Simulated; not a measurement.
# Ba2CaHO6, r2SCAN: a self-consistent calculation at fixed positions

Program: an electronic-structure code (development build), plane waves with its own PAW datasets. The cell is a known structure type with other elements put in, then strained and with its atoms displaced. It was generated, and needn't be a real material.

## Input

Lengths are in Å, energies in eV and positions fractional. Keys for the starting density, mixing and convergence are left out.

```yaml
crystal:
  lattice:
    - [-0.061393, 5.832248, -0.222445]
    - [5.812057, -0.061393, 0.007713]
    - [2.869875, 3.042808, -4.27867]
  atoms:
    - { symbol: Ba, position: [0.767958, 0.294814, 0.476002] }
    - { symbol: Ba, position: [0.254074, 0.730737, 0.486879] }
    - { symbol: Ca, position: [0.032631, 0.971707, 0.970107] }
    - { symbol: H, position: [0.503026, 0.499005, 0.988819] }
    - { symbol: O, position: [0.282421, 0.290888, 0.468805] }
    - { symbol: O, position: [0.724264, 0.736985, 0.530627] }
    - { symbol: O, position: [0.314357, 0.240723, 0.001067] }
    - { symbol: O, position: [0.245975, 0.710156, 0.997216] }
    - { symbol: O, position: [0.743408, 0.77237, 0.982698] }
    - { symbol: O, position: [0.733848, 0.28768, 0.031342] }
kpoints:
  mp_grid: { grid: [4, 4, 4], shift: [0.0, 0.0, 0.0] }
magnetization:
  spin_polarized: false
scf:
  occupations: { method: fermi_dirac, width: 0.0943 }
  lower_state_search: "off"
hamiltonian:
  pseudopotentials: { kind: paw }
  xc: r2scan
basis:
  ecutwfc: 500
```

## Result

- Free energy: -17171.6323 eV per cell, -1717.1632 eV per atom (its zero depends on the PAW datasets)
- Energy extrapolated to zero smearing: -17171.4050 eV per cell
- Valence electrons: 67
- k-points at the start of the run: 36
- Spin: not polarised

Electrons near each atom are the smooth valence density's integral over a sphere (radii in Å: Ba 1.40, Ca 1.40, H 0.66, O 0.95). The spheres may overlap, only waves up to 11 Å⁻¹ are summed, and the values aren't ionic charges.

| Atom | Electrons |
|---|---|
| Ba 1 | 7.39 |
| Ba 2 | 7.37 |
| Ca 3 | 9.26 |
| H 4 | 0.31 |
| O 5 | 5.46 |
| O 6 | 5.41 |
| O 7 | 5.40 |
| O 8 | 5.53 |
| O 9 | 5.49 |
| O 10 | 5.37 |

Long-wave Fourier components of the smooth valence density, as its integral over the cell times exp(-iG·r), in electrons:

| h k l | d, Å | Re | Im |
|---|---|---|---|
| 1 0 1 | 4.948 | 4.54 | 0.18 |
| 0 1 0 | 4.768 | 0.99 | 1.72 |
| 0 1 1 | 4.762 | 4.95 | 3.19 |
| 1 0 0 | 4.608 | 2.49 | -1.14 |
| 0 0 1 | 4.162 | 7.25 | -0.31 |
| 1 -1 0 | 4.155 | 6.64 | -4.02 |
| 1 1 1 | 4.069 | 7.08 | 1.97 |
| 1 -1 1 | 3.025 | 3.57 | -1.25 |
| 1 1 2 | 2.988 | 3.16 | 3.66 |
| 2 0 1 | 2.909 | 4.84 | 0.33 |
| 0 2 1 | 2.905 | 3.83 | 1.94 |
| 1 -1 -1 | 2.863 | 2.89 | -6.93 |
| 1 1 0 | 2.837 | 3.69 | 2.34 |
| 1 0 2 | 2.582 | 4.81 | 0.72 |

This state isn't known to be the ground state.
